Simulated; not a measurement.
# Cl2Cs2, a composed functional: a self-consistent calculation at fixed positions

Program: an electronic-structure code (development build), plane waves with its own PAW datasets. The cell is a known structure type with other elements put in, at an estimated volume. It was generated, and needn't be a real material.

## Input

Lengths are in Å, energies in eV and positions fractional. Keys for the starting density, mixing and convergence are left out.

```yaml
crystal:
  lattice:
    - [4.498842, 2.728214, 0.0]
    - [4.498842, -2.728214, 0.0]
    - [1.274539, -2.728214, -9.13259]
  atoms:
    - { symbol: Cl, position: [0.25, 0.5, 0.75] }
    - { symbol: Cl, position: [0.75, 0.5, 0.25] }
    - { symbol: Cs, position: [0.0, 0.0, 0.0] }
    - { symbol: Cs, position: [0.5, 0.0, 0.5] }
kpoints:
  mp_grid: { grid: [4, 4, 2], shift: [0.5, 0.0, 0.5] }
magnetization:
  spin_polarized: false
scf:
  occupations: { method: fermi_dirac, width: 0.0296 }
  lower_state_search: "off"
hamiltonian:
  pseudopotentials: { kind: paw }
  xc: { exchange: { rpw86: 0.34, slater: 0.66 }, correlation: pbe }
basis:
  ecutwfc: 420
```

## Result

- Free energy: -13181.7360 eV per cell, -3295.4340 eV per atom (its zero depends on the PAW datasets)
- Energy extrapolated to zero smearing: -13181.7360 eV per cell
- Valence electrons: 32
- k-points at the start of the run: 16
- Spin: not polarised

Electrons near each atom are the smooth valence density's integral over a sphere (radii in Å: Cl 1.28, Cs 1.40). The spheres may overlap, only waves up to 11 Å⁻¹ are summed, and the values aren't ionic charges.

| Atom | Electrons |
|---|---|
| Cl 1 | 6.12 |
| Cl 2 | 6.12 |
| Cs 3 | 6.65 |
| Cs 4 | 6.65 |

Long-wave Fourier components of the smooth valence density, as its integral over the cell times exp(-iG·r), in electrons:

| h k l | d, Å | Re | Im |
|---|---|---|---|
| 0 0 2 | 4.566 | -0.19 | 0.00 |
| 0 1 0 | 4.434 | -0.24 | 0.00 |
| 1 0 -1 | 4.434 | -0.24 | 0.00 |
| 1 1 1 | 4.242 | -0.31 | 0.00 |
| 0 1 2 | 3.833 | 18.4 | 0.00 |
| 1 0 1 | 3.833 | 18.4 | 0.00 |
| 1 1 -1 | 3.803 | 18.2 | 0.00 |
| 0 1 -2 | 2.778 | 11.2 | 0.00 |
| 1 0 -3 | 2.778 | 11.2 | 0.00 |
| 1 -1 -1 | 2.728 | 10.8 | 0.00 |
| 1 1 3 | 2.693 | 10.4 | 0.00 |
| 1 2 1 | 2.628 | 9.88 | 0.00 |
| 2 1 0 | 2.628 | 9.88 | 0.00 |
| 1 1 -3 | 2.366 | -1.25 | 0.00 |

This state isn't known to be the ground state.
